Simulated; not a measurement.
# ErNi5, a composed functional: a self-consistent calculation at fixed positions

Program: an electronic-structure code (development build), plane waves with its own PAW datasets. The cell is disordered. It was generated, and needn't be a real material.

## Input

Lengths are in Å, energies in eV and positions fractional. Keys for the starting density, mixing and convergence are left out.

```yaml
crystal:
  lattice:
    - [4.16277, -0.170728, 0.825531]
    - [0.141239, 4.112535, 0.050276]
    - [0.026212, 0.156427, 5.135133]
  atoms:
    - { symbol: Er, position: [0.192214, 0.720212, 0.188124] }
    - { symbol: Ni, position: [0.706577, 0.003033, 0.844976] }
    - { symbol: Ni, position: [0.602413, 0.638579, 0.537106] }
    - { symbol: Ni, position: [0.057768, 0.583847, 0.716047] }
    - { symbol: Ni, position: [0.287856, 0.096901, 0.583143] }
    - { symbol: Ni, position: [0.742271, 0.226637, 0.244732] }
kpoints:
  mp_grid: { grid: [4, 5, 4], shift: [0.5, 0.0, 0.5] }
magnetization:
  spin_polarized: false
scf:
  occupations: { method: fermi_dirac }
  lower_state_search: standard
hamiltonian:
  pseudopotentials: { kind: paw }
  xc: { exchange: r2scan, correlation: pbe }
basis:
  ecutwfc: 500
```

## Result

- Free energy: -41316.1286 eV per cell, -6886.0214 eV per atom (its zero depends on the PAW datasets)
- Energy extrapolated to zero smearing: -41315.8124 eV per cell
- Valence electrons: 112
- k-points at the start of the run: 40
- Spin: not polarised

Electrons near each atom are the smooth valence density's integral over a sphere (radii in Å: Er 1.40, Ni 1.38). The spheres may overlap, only waves up to 11 Å⁻¹ are summed, and the values aren't ionic charges.

| Atom | Electrons |
|---|---|
| Er 1 | 20.08 |
| Ni 2 | 17.70 |
| Ni 3 | 17.95 |
| Ni 4 | 17.90 |
| Ni 5 | 17.88 |
| Ni 6 | 17.65 |

Long-wave Fourier components of the smooth valence density, as its integral over the cell times exp(-iG·r), in electrons:

| h k l | d, Å | Re | Im |
|---|---|---|---|
| 0 0 1 | 5.031 | -16.6 | 7.71 |
| 1 0 0 | 4.163 | -0.35 | 2.96 |
| 0 1 0 | 4.111 | 3.86 | 12.1 |
| 1 0 1 | 3.574 | 10.7 | 8.84 |
| 0 1 1 | 3.255 | 3.01 | 4.02 |
| 0 1 -1 | 3.116 | 13.5 | -3.91 |
| 1 -1 0 | 2.944 | -26.7 | 0.00 |
| 1 0 -1 | 2.934 | 10.7 | 6.03 |
| 1 1 0 | 2.906 | 4.16 | 11.1 |
| 1 1 1 | 2.725 | 8.49 | -11.0 |
| 1 -1 1 | 2.670 | -24.6 | 28.8 |
| 0 0 2 | 2.515 | -19.9 | -19.6 |
| 1 -1 -1 | 2.429 | -16.2 | -0.46 |
| 1 0 2 | 2.371 | -47.6 | -7.50 |

This state isn't known to be the ground state.
